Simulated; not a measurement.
# Se2Na2Mn2, r2SCAN +U with spin-orbit coupling: a self-consistent calculation at fixed positions

Program: an electronic-structure code (development build), plane waves with its own PAW datasets. The cell is a known structure type with other elements put in, at an estimated volume. It was generated, and needn't be a real material.

## Input

Lengths are in Å, energies in eV and positions fractional. Keys for the starting density, mixing and convergence are left out.

```yaml
crystal:
  lattice:
    - [4.127791, 0.0, 0.0]
    - [0.0, 4.127791, 0.0]
    - [0.0, 0.0, 6.866228]
  atoms:
    - { symbol: Se, position: [0.25, 0.25, 0.723] }
    - { symbol: Se, position: [0.75, 0.75, 0.277] }
    - { symbol: Na, position: [0.25, 0.25, 0.151] }
    - { symbol: Na, position: [0.75, 0.75, 0.849] }
    - { symbol: Mn, position: [0.75, 0.25, 0.5], spin: 4.5, spin_axis: [0.0, 0.0, 1.0] }
    - { symbol: Mn, position: [0.25, 0.75, 0.5], spin: -4.5, spin_axis: [0.0, 0.0, 1.0] }
kpoints:
  mp_grid: { grid: [4, 4, 3], shift: [0.0, 0.0, 0.5] }
magnetization:
  noncollinear: true
  spin_orbit: true
scf:
  occupations: { method: fermi_dirac }
hamiltonian:
  pseudopotentials: { kind: paw_fr }
  xc: r2scan
  hubbard:
    projectors: all-electron-ortho-atomic
    sites: [{ species: Mn, l: d, u_eff: 6.21 }]
total_charge: -1
basis:
  ecutwfc: 500
```

## Result

- Free energy: -21721.8641 eV per cell, -3620.3107 eV per atom (its zero depends on the PAW datasets)
- Energy extrapolated to zero smearing: -21721.8267 eV per cell
- Valence electrons: 81
- k-points at the start of the run: 48 (the crystal's symmetry wasn't imposed)
- Spin: spinor wavefunctions
- Total spin moment of the cell: about (0.0, 0.0, 0.0) μB

Electrons near each atom are the smooth valence density's integral over a sphere (radii in Å: Se 1.40, Na 1.40, Mn 1.40). The spheres may overlap, only waves up to 11 Å⁻¹ are summed, and the values aren't ionic charges. The spin moments are the program's own, under a smooth weight round each atom that overlaps its neighbours', so an atom can show some of a neighbour's spin and they needn't add up to the total.

| Atom | Electrons | Spin moment (x, y, z), μB |
|---|---|---|
| Se 1 | 15.34 | 0.00, 0.00, 0.00 |
| Se 2 | 15.34 | 0.00, 0.00, 0.00 |
| Na 3 | 8.39 | 0.00, 0.00, 0.00 |
| Na 4 | 8.39 | 0.00, 0.00, 0.00 |
| Mn 5 | 14.50 | 0.00, 0.00, 3.37 |
| Mn 6 | 14.50 | 0.00, 0.00, -3.37 |

Eigenvalues of the Hubbard occupation matrices (spin and orbital together):

- Mn 5 3d: 0.03 0.03 0.04 0.04 0.92 0.97 0.97 0.98 0.98 0.98
- Mn 6 3d: 0.03 0.03 0.04 0.04 0.92 0.97 0.97 0.98 0.98 0.98

Long-wave Fourier components of the smooth valence density, as its integral over the cell times exp(-iG·r), in electrons:

| h k l | d, Å | Re | Im |
|---|---|---|---|
| 0 0 1 | 6.866 | -23.0 | 0.00 |
| 0 1 1 | 3.538 | 12.3 | 0.00 |
| 0 1 -1 | 3.538 | -12.3 | 0.00 |
| 1 0 1 | 3.538 | 12.3 | 0.00 |
| 1 0 -1 | 3.538 | -12.3 | 0.00 |
| 0 0 2 | 3.433 | -4.42 | 0.00 |
| 1 1 0 | 2.919 | -13.9 | 0.00 |
| 1 -1 0 | 2.919 | 13.9 | 0.00 |
| 1 1 1 | 2.686 | -23.6 | 0.00 |
| 1 1 -1 | 2.686 | -23.6 | 0.00 |
| 1 -1 1 | 2.686 | 23.6 | 0.00 |
| 1 -1 -1 | 2.686 | 23.6 | 0.00 |
| 0 1 2 | 2.639 | -18.5 | 0.00 |
| 0 1 -2 | 2.639 | 18.5 | 0.00 |

This state isn't known to be the ground state.
